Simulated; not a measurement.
# LiZnAs, r2SCAN: a self-consistent calculation at fixed positions

Program: an electronic-structure code (development build), plane waves with its own PAW datasets. The cell is a known structure type with other elements put in, then strained and with its atoms displaced. It was generated, and needn't be a real material.

## Input

Lengths are in Å, energies in eV and positions fractional. Keys for the starting density, mixing and convergence are left out.

```yaml
crystal:
  lattice:
    - [-0.036541, 3.035168, 3.035639]
    - [2.962702, 0.002833, 2.996265]
    - [2.987814, 3.020905, -0.022278]
  atoms:
    - { symbol: Li, position: [0.669643, 0.776166, 0.777609] }
    - { symbol: Zn, position: [0.289991, 0.233693, 0.293564] }
    - { symbol: As, position: [0.938003, 0.049416, 0.033468] }
kpoints:
  mp_grid: { grid: [5, 5, 5], shift: [0.5, 0.5, 0.5] }
magnetization:
  spin_polarized: false
scf:
  occupations: { method: fermi_dirac, width: 0.0193 }
  lower_state_search: "off"
hamiltonian:
  pseudopotentials: { kind: paw }
  xc: r2scan
basis:
  ecutwfc: 500
```

## Result

- Free energy: -8396.8241 eV per cell, -2798.9414 eV per atom (its zero depends on the PAW datasets)
- Energy extrapolated to zero smearing: -8396.8241 eV per cell
- Valence electrons: 30
- k-points at the start of the run: 63
- Spin: not polarised

Electrons near each atom are the smooth valence density's integral over a sphere (radii in Å: Li 1.40, Zn 1.40, As 1.40). The spheres may overlap, only waves up to 11 Å⁻¹ are summed, and the values aren't ionic charges.

| Atom | Electrons |
|---|---|
| Li 1 | 2.83 |
| Zn 2 | 11.26 |
| As 3 | 14.26 |

Long-wave Fourier components of the smooth valence density, as the integral over the cell of the density times exp(-iG·r), in electrons:

| h k l | d, Å | Re | Im |
|---|---|---|---|
| 1 0 0 | 3.517 | 7.11 | -2.82 |
| 0 0 1 | 3.495 | 8.76 | -9.10 |
| 1 1 1 | 3.460 | 15.0 | 4.83 |
| 0 1 0 | 3.456 | 11.7 | -10.4 |
| 1 1 0 | 3.027 | 0.05 | 1.44 |
| 1 0 1 | 3.027 | 0.96 | 5.46 |
| 0 1 1 | 2.993 | -1.27 | -3.00 |
| 1 0 -1 | 2.150 | 14.2 | 5.39 |
| 2 1 1 | 2.146 | 13.8 | -1.35 |
| 0 1 -1 | 2.134 | 15.3 | 1.76 |
| 1 -1 0 | 2.132 | 13.3 | 3.43 |
| 1 1 2 | 2.124 | 13.8 | -6.86 |
| 1 2 1 | 2.107 | 14.7 | -5.29 |
| 2 1 0 | 1.837 | 9.18 | 7.41 |

This state isn't known to be the ground state.
